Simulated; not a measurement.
# S, PBE: a self-consistent calculation at fixed positions

Program: an electronic-structure code (development build), plane waves with its own PAW datasets. The system is an isolated atom, molecule or cluster in a periodic box.

## Input

Lengths are in Å, energies in eV and positions fractional. Keys for the starting density, mixing and convergence are left out.

```yaml
crystal:
  lattice:
    - [8.433779, 0.0, 0.0]
    - [0.0, 8.96639, 0.0]
    - [0.0, 0.0, 7.107645]
  atoms:
    - { symbol: S, position: [0.418903, 0.896329, 0.50805] }
kpoints:
  mp_grid: { grid: [1, 1, 1], shift: [0.0, 0.0, 0.0] }
magnetization:
  spin_polarized: false
scf:
  occupations: { method: fermi_dirac }
  lower_state_search: "off"
hamiltonian:
  pseudopotentials: { kind: paw }
  xc: pbe
basis:
  ecutwfc: 420
```

## Result

- Free energy: -898.3426 eV per cell, -898.3426 eV per atom (its zero depends on the PAW datasets)
- Energy extrapolated to zero smearing: -898.1517 eV per cell
- Valence electrons: 6
- k-points at the start of the run: 1
- Spin: not polarised

Electrons near each atom are the smooth valence density's integral over a sphere (radii in Å: S 1.32). The spheres may overlap, only waves up to 11 Å⁻¹ are summed, and the values aren't ionic charges.

| Atom | Electrons |
|---|---|
| S 1 | 4.69 |

Long-wave Fourier components of the smooth valence density, as its integral over the cell times exp(-iG·r), in electrons:

| h k l | d, Å | Re | Im |
|---|---|---|---|
| 0 1 0 | 8.966 | 4.30 | 3.28 |
| 1 0 0 | 8.434 | -4.66 | -2.60 |
| 0 0 1 | 7.108 | -5.09 | 0.26 |
| 1 1 0 | 6.143 | -1.92 | -4.42 |
| 1 -1 0 | 6.143 | -4.77 | 0.68 |
| 0 1 1 | 5.570 | -3.80 | -2.60 |
| 0 1 -1 | 5.570 | -3.52 | -2.97 |
| 1 0 1 | 5.435 | 4.08 | 2.01 |
| 1 0 -1 | 5.435 | 3.85 | 2.42 |
| 1 1 1 | 4.648 | 1.83 | 3.69 |
| 1 1 -1 | 4.648 | 1.45 | 3.85 |
| 1 -1 1 | 4.648 | 4.04 | -0.79 |
| 1 -1 -1 | 4.648 | 4.10 | -0.38 |
| 0 2 0 | 4.483 | 1.06 | 3.86 |

This state isn't known to be the ground state.
